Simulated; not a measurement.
# PrAg, a composed functional: a self-consistent calculation at fixed positions

Program: an electronic-structure code (development build), plane waves with its own PAW datasets. The cell matches entry 1509512 of the Crystallography Open Database, at 1.062 times its volume per atom.

## Input

Lengths are in Å, energies in eV and positions fractional. Keys for the starting density, mixing and convergence are left out.

```yaml
crystal:
  lattice:
    - [3.810743, 0.0, 0.0]
    - [0.0, 3.810743, 0.0]
    - [0.0, 0.0, 3.810743]
  atoms:
    - { symbol: Pr, position: [0.5, 0.5, 0.5] }
    - { symbol: Ag, position: [0.0, 0.0, 0.0] }
kpoints:
  mp_grid: { grid: [5, 5, 5], shift: [0.0, 0.0, 0.0] }
magnetization:
  spin_polarized: false
scf:
  occupations: { method: fermi_dirac, width: 0.0267 }
  lower_state_search: standard
hamiltonian:
  pseudopotentials: { kind: paw }
  xc: { exchange: r2scan, correlation: pbesol }
basis:
  ecutwfc: 500
```

## Result

- Free energy: -14570.0857 eV per cell, -7285.0428 eV per atom (its zero depends on the PAW datasets)
- Energy extrapolated to zero smearing: -14570.0689 eV per cell
- Valence electrons: 32
- k-points at the start of the run: 63 (the crystal's symmetry wasn't imposed)
- Spin: not polarised

Electrons near each atom are the smooth valence density's integral over a sphere (radii in Å: Pr 1.40, Ag 1.40). The spheres may overlap, only waves up to 11 Å⁻¹ are summed, and the values aren't ionic charges.

| Atom | Electrons |
|---|---|
| Pr 1 | 10.35 |
| Ag 2 | 18.10 |

Long-wave Fourier components of the smooth valence density, as its integral over the cell times exp(-iG·r), in electrons:

| h k l | d, Å | Re | Im |
|---|---|---|---|
| 0 0 1 | 3.811 | 7.32 | 0.00 |
| 0 1 0 | 3.811 | 7.32 | 0.00 |
| 1 0 0 | 3.811 | 7.32 | 0.00 |
| 0 1 1 | 2.695 | 16.3 | 0.00 |
| 0 1 -1 | 2.695 | 16.3 | 0.00 |
| 1 0 1 | 2.695 | 16.3 | 0.00 |
| 1 0 -1 | 2.695 | 16.3 | 0.00 |
| 1 1 0 | 2.695 | 16.3 | 0.00 |
| 1 -1 0 | 2.695 | 16.3 | 0.00 |
| 1 1 1 | 2.200 | 6.04 | 0.00 |
| 1 1 -1 | 2.200 | 6.04 | 0.00 |
| 1 -1 1 | 2.200 | 6.04 | 0.00 |
| 1 -1 -1 | 2.200 | 6.04 | 0.00 |
| 0 0 2 | 1.905 | 9.85 | 0.00 |

This state isn't known to be the ground state.
